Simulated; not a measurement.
# Sr4Zn4Te6, a composed functional: a self-consistent calculation at fixed positions

Program: an electronic-structure code (development build), plane waves with its own PAW datasets. The cell is a known structure type with other elements put in, at an estimated volume. It was generated, and needn't be a real material.

## Input

Lengths are in Å, energies in eV and positions fractional. Keys for the starting density, mixing and convergence are left out.

```yaml
crystal:
  lattice:
    - [0.0, 4.555865, 0.0]
    - [8.637752, -2.277933, 0.0]
    - [-1.101148, 2.277933, -10.27073]
  atoms:
    - { symbol: Sr, position: [0.26694, 0.86979, 0.33591] }
    - { symbol: Sr, position: [0.73306, 0.13021, 0.66409] }
    - { symbol: Sr, position: [0.39248, 0.73675, 0.95179] }
    - { symbol: Sr, position: [0.60752, 0.26325, 0.04821] }
    - { symbol: Zn, position: [0.03802, 0.76172, 0.68568] }
    - { symbol: Zn, position: [0.96198, 0.23828, 0.31432] }
    - { symbol: Zn, position: [0.4113, 0.4737, 0.6511] }
    - { symbol: Zn, position: [0.5887, 0.5263, 0.3489] }
    - { symbol: Te, position: [0.07517, 0.02567, 0.87533] }
    - { symbol: Te, position: [0.92483, 0.97433, 0.12467] }
    - { symbol: Te, position: [0.15194, 0.50662, 0.20274] }
    - { symbol: Te, position: [0.84806, 0.49338, 0.79726] }
    - { symbol: Te, position: [0.3892, 0.23654, 0.45814] }
    - { symbol: Te, position: [0.6108, 0.76346, 0.54186] }
kpoints:
  mp_grid: { grid: [4, 2, 2], shift: [0.0, 0.0, 0.5] }
magnetization:
  spin_polarized: false
scf:
  occupations: { method: fermi_dirac }
  lower_state_search: "off"
hamiltonian:
  pseudopotentials: { kind: paw }
  xc: { exchange: { pbe: 0.57, rpbe: 0.43 }, correlation: pbe }
basis:
  ecutwfc: 420
```

## Result

- Free energy: -69384.6755 eV per cell, -4956.0483 eV per atom (its zero depends on the PAW datasets)
- Energy extrapolated to zero smearing: -69384.5606 eV per cell
- Valence electrons: 184
- k-points at the start of the run: 8
- Spin: not polarised

Electrons near each atom are the smooth valence density's integral over a sphere (radii in Å: Sr 1.40, Zn 1.40, Te 1.40). The spheres may overlap, only waves up to 11 Å⁻¹ are summed, and the values aren't ionic charges.

| Atom | Electrons |
|---|---|
| Sr 1 | 8.06 |
| Sr 2 | 8.06 |
| Sr 3 | 8.03 |
| Sr 4 | 8.03 |
| Zn 5 | 11.21 |
| Zn 6 | 11.21 |
| Zn 7 | 11.20 |
| Zn 8 | 11.20 |
| Te 9 | 14.26 |
| Te 10 | 14.26 |
| Te 11 | 14.22 |
| Te 12 | 14.22 |
| Te 13 | 14.22 |
| Te 14 | 14.22 |

Long-wave Fourier components of the smooth valence density, as its integral over the cell times exp(-iG·r), in electrons:

| h k l | d, Å | Re | Im |
|---|---|---|---|
| 0 0 1 | 10.271 | -13.4 | 0.00 |
| 0 1 0 | 8.588 | -7.97 | 0.00 |
| 0 1 -1 | 6.964 | 29.1 | 0.00 |
| 0 1 1 | 6.268 | -0.64 | 0.00 |
| 0 0 2 | 5.135 | -15.2 | 0.00 |
| 0 1 -2 | 4.630 | 10.5 | 0.00 |
| 1 0 0 | 4.330 | 8.06 | 0.00 |
| 1 -1 1 | 4.330 | 8.05 | 0.00 |
| 0 2 0 | 4.294 | 8.90 | 0.00 |
| 1 0 1 | 4.282 | 19.7 | 0.00 |
| 1 -1 0 | 4.282 | 19.7 | 0.00 |
| 0 1 2 | 4.214 | 33.9 | 0.00 |
| 0 2 -1 | 4.121 | 24.8 | 0.00 |
| 0 2 1 | 3.820 | 34.9 | 0.00 |

This state isn't known to be the ground state.
